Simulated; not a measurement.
# Zn2C2O6ILi2Pb, PBE: a self-consistent calculation at fixed positions

Program: an electronic-structure code (development build), plane waves with its own PAW datasets. The cell is a stack of two films. It was generated, and needn't be a real material.

## Input

Lengths are in Å, energies in eV and positions fractional. Keys for the starting density, mixing and convergence are left out.

```yaml
crystal:
  lattice:
    - [4.868008, 0.016788, 0.03453]
    - [-2.45052, -4.82457, -0.022144]
    - [0.060908, 0.008748, 8.623074]
  atoms:
    - { symbol: Zn, position: [0.890382, 0.385733, 0.165332] }
    - { symbol: Zn, position: [0.194997, 0.994122, 0.394933] }
    - { symbol: C, position: [0.237874, 0.088392, 0.052103] }
    - { symbol: C, position: [0.543363, 0.698192, 0.279176] }
    - { symbol: O, position: [0.511722, 0.088846, 0.051758] }
    - { symbol: O, position: [0.128229, 0.14985, 0.182421] }
    - { symbol: O, position: [0.675905, 0.234104, 0.382841] }
    - { symbol: O, position: [0.272582, 0.699954, 0.276399] }
    - { symbol: O, position: [0.656784, 0.641098, 0.153949] }
    - { symbol: O, position: [0.706845, 0.745961, 0.408283] }
    - { symbol: I, position: [0.606827, 0.865488, 0.573154] }
    - { symbol: Li, position: [0.271674, 0.202221, 0.807844] }
    - { symbol: Pb, position: [0.940901, 0.540581, 0.687732] }
    - { symbol: Li, position: [0.604643, 0.867197, 0.929201] }
kpoints:
  mp_grid: { grid: [4, 4, 2], shift: [0.0, 0.5, 0.5] }
magnetization:
  spin_polarized: false
scf:
  occupations: { method: fermi_dirac }
  lower_state_search: "off"
hamiltonian:
  pseudopotentials: { kind: paw }
  xc: pbe
basis:
  ecutwfc: 420
```

## Result

- Free energy: -30363.6181 eV per cell, -2168.8299 eV per atom (its zero depends on the PAW datasets)
- Energy extrapolated to zero smearing: -30363.5620 eV per cell
- Valence electrons: 105
- k-points at the start of the run: 16
- Spin: not polarised

Electrons near each atom are the smooth valence density's integral over a sphere (radii in Å: Zn 1.40, C 1.06, O 0.95, I 1.40, Li 1.40, Pb 1.40). The spheres may overlap, only waves up to 11 Å⁻¹ are summed, and the values aren't ionic charges.

| Atom | Electrons |
|---|---|
| Zn 1 | 11.32 |
| Zn 2 | 11.35 |
| C 3 | 4.73 |
| C 4 | 5.58 |
| O 5 | 5.90 |
| O 6 | 5.87 |
| O 7 | 5.54 |
| O 8 | 5.92 |
| O 9 | 5.90 |
| O 10 | 6.19 |
| I 11 | 15.77 |
| Li 12 | 2.59 |
| Pb 13 | 11.97 |
| Li 14 | 3.05 |

Long-wave Fourier components of the smooth valence density, as its integral over the cell times exp(-iG·r), in electrons:

| h k l | d, Å | Re | Im |
|---|---|---|---|
| 0 0 1 | 8.622 | -14.9 | -23.6 |
| 0 1 0 | 4.816 | 8.24 | 8.96 |
| 1 -1 0 | 4.356 | -9.52 | -1.62 |
| 1 0 0 | 4.332 | -3.26 | 11.1 |
| 0 0 2 | 4.311 | -5.63 | -14.1 |
| 0 1 -1 | 4.208 | -1.69 | -13.7 |
| 0 1 1 | 4.201 | -13.4 | -20.8 |
| 1 -1 1 | 3.910 | -3.82 | -7.90 |
| 1 0 1 | 3.889 | -0.96 | -4.86 |
| 1 -1 -1 | 3.867 | 2.48 | -1.15 |
| 1 0 -1 | 3.853 | 7.77 | -6.25 |
| 0 1 -2 | 3.215 | 22.1 | -10.2 |
| 0 1 2 | 3.209 | 20.9 | 14.1 |
| 1 -1 2 | 3.085 | 14.4 | 10.9 |

This state isn't known to be the ground state.
